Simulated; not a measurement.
# Sn3Gd, r2SCAN: a self-consistent calculation at fixed positions

Program: an electronic-structure code (development build), plane waves with its own PAW datasets. The cell is a known structure type with other elements put in, at an estimated volume. It was generated, and needn't be a real material.

## Input

Lengths are in Å, energies in eV and positions fractional. Keys for the starting density, mixing and convergence are left out.

```yaml
crystal:
  lattice:
    - [4.640554, 0.0, 0.0]
    - [0.0, 4.640554, 0.0]
    - [0.0, 0.0, 4.640554]
  atoms:
    - { symbol: Sn, position: [0.0, 0.5, 0.5] }
    - { symbol: Sn, position: [0.5, 0.0, 0.5] }
    - { symbol: Sn, position: [0.5, 0.5, 0.0] }
    - { symbol: Gd, position: [0.0, 0.0, 0.0] }
kpoints:
  mp_grid: { grid: [4, 4, 4], shift: [0.5, 0.5, 0.5] }
magnetization:
  spin_polarized: false
scf:
  occupations: { method: fermi_dirac }
  lower_state_search: standard
hamiltonian:
  pseudopotentials: { kind: paw }
  xc: r2scan
basis:
  ecutwfc: 500
```

## Result

- Free energy: -27456.2852 eV per cell, -6864.0713 eV per atom (its zero depends on the PAW datasets)
- Energy extrapolated to zero smearing: -27456.2451 eV per cell
- Valence electrons: 60
- k-points at the start of the run: 32 (the crystal's symmetry wasn't imposed)
- Spin: not polarised

Electrons near each atom are the smooth valence density's integral over a sphere (radii in Å: Sn 1.40, Gd 1.40). The spheres may overlap, only waves up to 11 Å⁻¹ are summed, and the values aren't ionic charges.

| Atom | Electrons |
|---|---|
| Sn 1 | 12.26 |
| Sn 2 | 12.26 |
| Sn 3 | 12.26 |
| Gd 4 | 15.90 |

Long-wave Fourier components of the smooth valence density, as its integral over the cell times exp(-iG·r), in electrons:

| h k l | d, Å | Re | Im |
|---|---|---|---|
| 0 0 1 | 4.641 | 3.09 | 0.00 |
| 0 1 0 | 4.641 | 3.09 | 0.00 |
| 1 0 0 | 4.641 | 3.09 | 0.00 |
| 0 1 1 | 3.281 | 2.47 | 0.00 |
| 0 1 -1 | 3.281 | 2.47 | 0.00 |
| 1 0 1 | 3.281 | 2.47 | 0.00 |
| 1 0 -1 | 3.281 | 2.47 | 0.00 |
| 1 1 0 | 3.281 | 2.47 | 0.00 |
| 1 -1 0 | 3.281 | 2.47 | 0.00 |
| 1 1 1 | 2.679 | 31.5 | 0.00 |
| 1 1 -1 | 2.679 | 31.5 | 0.00 |
| 1 -1 1 | 2.679 | 31.5 | 0.00 |
| 1 -1 -1 | 2.679 | 31.5 | 0.00 |
| 0 0 2 | 2.320 | 26.9 | 0.00 |

This state isn't known to be the ground state.
